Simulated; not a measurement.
# Zn10Eu2, r2SCAN: a self-consistent calculation at fixed positions

Program: an electronic-structure code (development build), plane waves with its own PAW datasets. The cell matches entry 1524047 of the Crystallography Open Database, at 0.971 times its volume per atom.

## Input

Lengths are in Å, energies in eV and positions fractional. Keys for the starting density, mixing and convergence are left out.

```yaml
crystal:
  lattice:
    - [2.69172567, 4.6622055, 0.0]
    - [-2.69172567, 4.6622055, 4.273492]
    - [5.38345134, 0.0, 4.273492]
  atoms:
    - { symbol: Zn, position: [0.0, 0.6667, 0.3333], spin: 0.0 }
    - { symbol: Zn, position: [0.5, 0.1667, 0.8333], spin: 0.0 }
    - { symbol: Zn, position: [0.49995, 0.83335, 0.16665], spin: 0.0 }
    - { symbol: Zn, position: [0.99995, 0.33335, 0.66665], spin: 0.0 }
    - { symbol: Eu, position: [0.0, 0.0, 0.0], spin: 7.0 }
    - { symbol: Eu, position: [0.5, 0.5, 0.5], spin: -7.0 }
    - { symbol: Zn, position: [0.0, 0.0, 0.5], spin: 0.0 }
    - { symbol: Zn, position: [0.5, 0.5, 0.0], spin: 0.0 }
    - { symbol: Zn, position: [0.25, 0.25, 0.25], spin: 0.0 }
    - { symbol: Zn, position: [0.75, 0.75, 0.75], spin: 0.0 }
    - { symbol: Zn, position: [0.0, 0.5, 0.0], spin: 0.0 }
    - { symbol: Zn, position: [0.5, 0.0, 0.5], spin: 0.0 }
kpoints:
  mp_grid: { grid: [4, 3, 3], shift: [0.0, 0.5, 0.5] }
magnetization:
  spin_polarized: true
scf:
  occupations: { method: fermi_dirac }
hamiltonian:
  pseudopotentials: { kind: paw }
  xc: r2scan
basis:
  ecutwfc: 500
```

## Result

- Free energy: -50820.6690 eV per cell, -4235.0557 eV per atom (its zero depends on the PAW datasets)
- Energy extrapolated to zero smearing: -50820.5587 eV per cell
- Valence electrons: 154
- k-points at the start of the run: 19
- Spin: collinear
- Total spin moment of the cell: about 0.0 μB

Electrons near each atom are the smooth valence density's integral over a sphere (radii in Å: Zn 1.40, Eu 1.40). The spheres may overlap, only waves up to 11 Å⁻¹ are summed, and the values aren't ionic charges. The spin moments are the program's own, from other spheres that don't overlap.

| Atom | Electrons | Spin moment, μB |
|---|---|---|
| Zn 1 | 11.36 | -0.01 |
| Zn 2 | 11.36 | 0.01 |
| Zn 3 | 11.36 | 0.01 |
| Zn 4 | 11.36 | -0.01 |
| Eu 5 | 14.73 | 6.77 |
| Eu 6 | 14.73 | -6.77 |
| Zn 7 | 11.37 | 0.00 |
| Zn 8 | 11.37 | 0.00 |
| Zn 9 | 11.37 | 0.00 |
| Zn 10 | 11.37 | 0.00 |
| Zn 11 | 11.37 | 0.00 |
| Zn 12 | 11.37 | 0.00 |

Long-wave Fourier components of the smooth valence density, as its integral over the cell times exp(-iG·r), in electrons:

| h k l | d, Å | Re | Im |
|---|---|---|---|
| 0 1 -1 | 4.662 | -14.7 | 0.01 |
| 1 0 1 | 4.662 | -14.8 | -0.01 |
| 1 1 0 | 4.662 | -14.7 | 0.00 |
| 0 1 1 | 4.274 | 4.95 | 0.00 |
| 0 0 2 | 3.150 | 20.2 | -0.01 |
| 0 2 0 | 3.150 | 20.2 | 0.01 |
| 1 1 2 | 3.150 | 20.2 | -0.01 |
| 1 -1 0 | 3.150 | 20.2 | -0.01 |
| 1 0 -1 | 3.150 | 20.2 | 0.00 |
| 1 2 1 | 3.150 | 20.2 | 0.00 |
| 1 -1 2 | 2.692 | 33.2 | 0.02 |
| 1 2 -1 | 2.692 | 33.2 | -0.01 |
| 2 1 1 | 2.692 | 33.2 | 0.01 |
| 0 2 -2 | 2.331 | 43.6 | 0.01 |

This state isn't known to be the ground state.
